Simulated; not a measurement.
# PbGeCa4Li2, a composed functional: a self-consistent calculation at fixed positions

Program: an electronic-structure code (development build), plane waves with its own PAW datasets. The cell is a known structure type with other elements put in, at an estimated volume. It was generated, and needn't be a real material.

## Input

Lengths are in Å, energies in eV and positions fractional. Keys for the starting density, mixing and convergence are left out.

```yaml
crystal:
  lattice:
    - [-3.391886, 3.391886, 4.035639]
    - [3.391886, -3.391886, 4.035639]
    - [3.391886, 3.391886, -4.035639]
  atoms:
    - { symbol: Pb, position: [0.0, 0.0, 0.0] }
    - { symbol: Ge, position: [0.5, 0.5, 0.0] }
    - { symbol: Ca, position: [0.4654, 0.4654, 0.606] }
    - { symbol: Ca, position: [0.5346, 0.1406, 0.0] }
    - { symbol: Ca, position: [0.8594, 0.8594, 0.394] }
    - { symbol: Ca, position: [0.1406, 0.5346, 0.0] }
    - { symbol: Li, position: [0.75, 0.25, 0.5] }
    - { symbol: Li, position: [0.25, 0.75, 0.5] }
kpoints:
  mp_grid: { grid: [4, 4, 4], shift: [0.5, 0.5, 0.5] }
magnetization:
  spin_polarized: false
scf:
  occupations: { method: fermi_dirac, width: 0.0116 }
  lower_state_search: "off"
hamiltonian:
  pseudopotentials: { kind: paw }
  xc: { exchange: r2scan, correlation: pbe }
basis:
  ecutwfc: 500
```

## Result

- Free energy: -23911.8023 eV per cell, -2988.9753 eV per atom (its zero depends on the PAW datasets)
- Energy extrapolated to zero smearing: -23911.8012 eV per cell
- Valence electrons: 74
- k-points at the start of the run: 11
- Spin: not polarised

Electrons near each atom are the smooth valence density's integral over a sphere (radii in Å: Pb 1.40, Ge 1.40, Ca 1.40, Li 1.40). The spheres may overlap, only waves up to 11 Å⁻¹ are summed, and the values aren't ionic charges.

| Atom | Electrons |
|---|---|
| Pb 1 | 12.15 |
| Ge 2 | 13.66 |
| Ca 3 | 8.71 |
| Ca 4 | 8.71 |
| Ca 5 | 8.71 |
| Ca 6 | 8.71 |
| Li 7 | 2.64 |
| Li 8 | 2.64 |

Long-wave Fourier components of the smooth valence density, as its integral over the cell times exp(-iG·r), in electrons:

| h k l | d, Å | Re | Im |
|---|---|---|---|
| 0 1 0 | 5.193 | -6.55 | 0.00 |
| 0 1 -1 | 5.193 | -6.55 | 0.00 |
| 1 0 0 | 5.193 | -6.55 | 0.00 |
| 1 0 -1 | 5.193 | -6.55 | 0.00 |
| 0 0 1 | 4.797 | 21.6 | 0.00 |
| 1 -1 0 | 4.797 | 21.6 | 0.00 |
| 1 1 -1 | 4.036 | 4.83 | 0.00 |
| 1 -1 1 | 3.392 | 3.48 | 0.00 |
| 1 -1 -1 | 3.392 | 3.48 | 0.00 |
| 0 2 -1 | 3.088 | 19.9 | -18.1 |
| 1 1 0 | 3.088 | 19.9 | 18.1 |
| 1 1 -2 | 3.088 | 19.9 | 18.1 |
| 2 0 -1 | 3.088 | 19.9 | -18.1 |
| 2 -1 0 | 2.840 | 0.38 | 10.5 |

This state isn't known to be the ground state.
